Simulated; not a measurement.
# Br7H2Si2, PBEsol: a self-consistent calculation at fixed positions

Program: an electronic-structure code (development build), plane waves with its own PAW datasets. The cell is a known structure type with other elements put in, at an estimated volume. It was generated, and needn't be a real material.

## Input

Lengths are in Å, energies in eV and positions fractional. Keys for the starting density, mixing and convergence are left out.

```yaml
crystal:
  lattice:
    - [4.154503, 5.429028, 0.0]
    - [4.154503, -5.429028, 0.0]
    - [1.322311, 0.0, -5.834308]
  atoms:
    - { symbol: Br, position: [0.3934, 0.0782, 0.7863] }
    - { symbol: Br, position: [0.9218, 0.6066, 0.2137] }
    - { symbol: Br, position: [0.6066, 0.9218, 0.2137] }
    - { symbol: Br, position: [0.0782, 0.3934, 0.7863] }
    - { symbol: Br, position: [0.0, 0.0, 0.5] }
    - { symbol: Br, position: [0.3934, 0.3934, 0.2792] }
    - { symbol: Br, position: [0.6066, 0.6066, 0.7208] }
    - { symbol: H, position: [0.30944, 0.69056, 0.0] }
    - { symbol: H, position: [0.69056, 0.30944, 0.0] }
    - { symbol: Si, position: [0.22379, 0.22379, 0.59156] }
    - { symbol: Si, position: [0.77621, 0.77621, 0.40844] }
kpoints:
  mp_grid: { grid: [3, 3, 3], shift: [0.0, 0.0, 0.0] }
magnetization:
  spin_polarized: false
scf:
  occupations: { method: gaussian, width: 0.0683 }
  lower_state_search: "off"
hamiltonian:
  pseudopotentials: { kind: paw }
  xc: pbesol
basis:
  ecutwfc: 420
```

## Result

- Free energy: -20426.5303 eV per cell, -1856.9573 eV per atom (its zero depends on the PAW datasets)
- Energy extrapolated to zero smearing: -20426.5242 eV per cell
- Valence electrons: 59
- k-points at the start of the run: 10
- Spin: not polarised

Electrons near each atom are the smooth valence density's integral over a sphere (radii in Å: Br 1.40, H 0.66, Si 1.40). The spheres may overlap, only waves up to 11 Å⁻¹ are summed, and the values aren't ionic charges.

| Atom | Electrons |
|---|---|
| Br 1 | 6.22 |
| Br 2 | 6.22 |
| Br 3 | 6.22 |
| Br 4 | 6.22 |
| Br 5 | 6.59 |
| Br 6 | 6.24 |
| Br 7 | 6.24 |
| H 8 | 0.51 |
| H 9 | 0.51 |
| Si 10 | 4.74 |
| Si 11 | 4.74 |

Long-wave Fourier components of the smooth valence density, as its integral over the cell times exp(-iG·r), in electrons:

| h k l | d, Å | Re | Im |
|---|---|---|---|
| 0 1 0 | 6.494 | -2.01 | 0.00 |
| 1 0 0 | 6.494 | -2.01 | 0.00 |
| 0 0 1 | 5.834 | -5.18 | 0.00 |
| 1 -1 0 | 5.429 | 11.1 | 0.00 |
| 0 1 1 | 4.782 | 2.51 | 0.00 |
| 1 0 1 | 4.782 | 2.51 | 0.00 |
| 1 1 0 | 4.052 | -12.4 | 0.00 |
| 0 1 -1 | 4.002 | -9.55 | 0.00 |
| 1 0 -1 | 4.002 | -9.55 | 0.00 |
| 1 -1 1 | 3.974 | -11.3 | 0.00 |
| 1 -1 -1 | 3.974 | -11.3 | 0.00 |
| 1 1 1 | 3.737 | 7.48 | 0.00 |
| 1 -2 0 | 3.305 | -1.23 | 0.00 |
| 2 -1 0 | 3.305 | -1.23 | 0.00 |

This state isn't known to be the ground state.
